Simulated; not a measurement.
# H, r2SCAN: a self-consistent calculation at fixed positions

Program: an electronic-structure code (development build), plane waves with its own PAW datasets. The cell is a known structure type with other elements put in, at an estimated volume. It was generated, and needn't be a real material.

## Input

Lengths are in Å, energies in eV and positions fractional. Keys for the starting density, mixing and convergence are left out.

```yaml
crystal:
  lattice:
    - [-1.270236, 1.270236, 1.045849]
    - [1.270236, -1.270236, 1.045849]
    - [1.270236, 1.270236, -1.045849]
  atoms:
    - { symbol: H, position: [0.0, 0.0, 0.0] }
kpoints:
  mp_grid: { grid: [11, 11, 10], shift: [0.5, 0.5, 0.0] }
magnetization:
  spin_polarized: false
scf:
  occupations: { method: methfessel_paxton, width: 0.2598 }
  lower_state_search: "off"
hamiltonian:
  pseudopotentials: { kind: paw }
  xc: r2scan
basis:
  ecutwfc: 500
```

## Result

- Free energy: -14.1064 eV per cell, -14.1064 eV per atom (its zero depends on the PAW datasets)
- Energy extrapolated to zero smearing: -14.1066 eV per cell
- Valence electrons: 1
- k-points at the start of the run: 336
- Spin: not polarised

Electrons near each atom are the smooth valence density's integral over a sphere (radii in Å: H 0.66). The spheres may overlap, only waves up to 11 Å⁻¹ are summed, and the values aren't ionic charges.

| Atom | Electrons |
|---|---|
| H 1 | 0.41 |

Long-wave Fourier components of the smooth valence density, as its integral over the cell times exp(-iG·r), in electrons:

| h k l | d, Å | Re | Im |
|---|---|---|---|
| 0 0 1 | 1.796 | 0.23 | 0.00 |
| 1 -1 0 | 1.796 | 0.23 | 0.00 |
| 0 1 0 | 1.615 | 0.18 | 0.00 |
| 0 1 -1 | 1.615 | 0.18 | 0.00 |
| 1 0 0 | 1.615 | 0.18 | 0.00 |
| 1 0 -1 | 1.615 | 0.18 | 0.00 |
| 1 -1 1 | 1.270 | 0.10 | 0.00 |
| 1 -1 -1 | 1.270 | 0.10 | 0.00 |
| 1 1 -1 | 1.046 | 0.06 | 0.00 |
| 0 1 1 | 0.998 | 0.05 | 0.00 |
| 0 1 -2 | 0.998 | 0.05 | 0.00 |
| 1 0 1 | 0.998 | 0.05 | 0.00 |
| 1 0 -2 | 0.998 | 0.05 | 0.00 |
| 1 -2 0 | 0.998 | 0.05 | 0.00 |

This state isn't known to be the ground state.
